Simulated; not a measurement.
# TlBiSe2, r2SCAN: a self-consistent calculation at fixed positions

Program: an electronic-structure code (development build), plane waves with its own PAW datasets. The cell is a known structure type with other elements put in, at an estimated volume. It was generated, and needn't be a real material.

## Input

Lengths are in Å, energies in eV and positions fractional. Keys for the starting density, mixing and convergence are left out.

```yaml
crystal:
  lattice:
    - [2.102525, 3.641675, 0.0]
    - [-2.102525, 3.641675, 0.0]
    - [0.0, -2.427783, 7.470001]
  atoms:
    - { symbol: Tl, position: [0.5, 0.5, 0.5] }
    - { symbol: Bi, position: [0.0, 0.0, 0.0] }
    - { symbol: Se, position: [0.2624, 0.2624, 0.7872] }
    - { symbol: Se, position: [0.7376, 0.7376, 0.2128] }
kpoints:
  mp_grid: { grid: [5, 5, 3], shift: [0.0, 0.0, 0.5] }
magnetization:
  spin_polarized: false
scf:
  occupations: { method: fermi_dirac }
  lower_state_search: "off"
hamiltonian:
  pseudopotentials: { kind: paw }
  xc: r2scan
basis:
  ecutwfc: 500
```

## Result

- Free energy: -34827.8633 eV per cell, -8706.9658 eV per atom (its zero depends on the PAW datasets)
- Energy extrapolated to zero smearing: -34827.8628 eV per cell
- Valence electrons: 60
- k-points at the start of the run: 24
- Spin: not polarised

Electrons near each atom are the smooth valence density's integral over a sphere (radii in Å: Tl 1.40, Bi 1.40, Se 1.40). The spheres may overlap, only waves up to 11 Å⁻¹ are summed, and the values aren't ionic charges.

| Atom | Electrons |
|---|---|
| Tl 1 | 11.15 |
| Bi 2 | 12.66 |
| Se 3 | 15.04 |
| Se 4 | 15.04 |

Long-wave Fourier components of the smooth valence density, as its integral over the cell times exp(-iG·r), in electrons:

| h k l | d, Å | Re | Im |
|---|---|---|---|
| 0 0 1 | 7.470 | 8.60 | 0.00 |
| 0 0 2 | 3.735 | -4.11 | 0.00 |
| 0 1 0 | 3.595 | -0.82 | 0.00 |
| 1 0 0 | 3.595 | -0.82 | 0.00 |
| 1 1 -1 | 3.595 | -0.82 | 0.00 |
| 0 1 -1 | 3.463 | -6.58 | 0.00 |
| 1 0 -1 | 3.463 | -6.58 | 0.00 |
| 1 1 0 | 3.463 | -6.58 | 0.00 |
| 0 1 1 | 3.053 | 36.1 | 0.00 |
| 1 0 1 | 3.053 | 36.1 | 0.00 |
| 1 1 -2 | 3.053 | 36.1 | 0.00 |
| 0 1 -2 | 2.826 | -7.10 | 0.00 |
| 1 0 -2 | 2.826 | -7.10 | 0.00 |
| 1 1 1 | 2.826 | -7.10 | 0.00 |

This state isn't known to be the ground state.
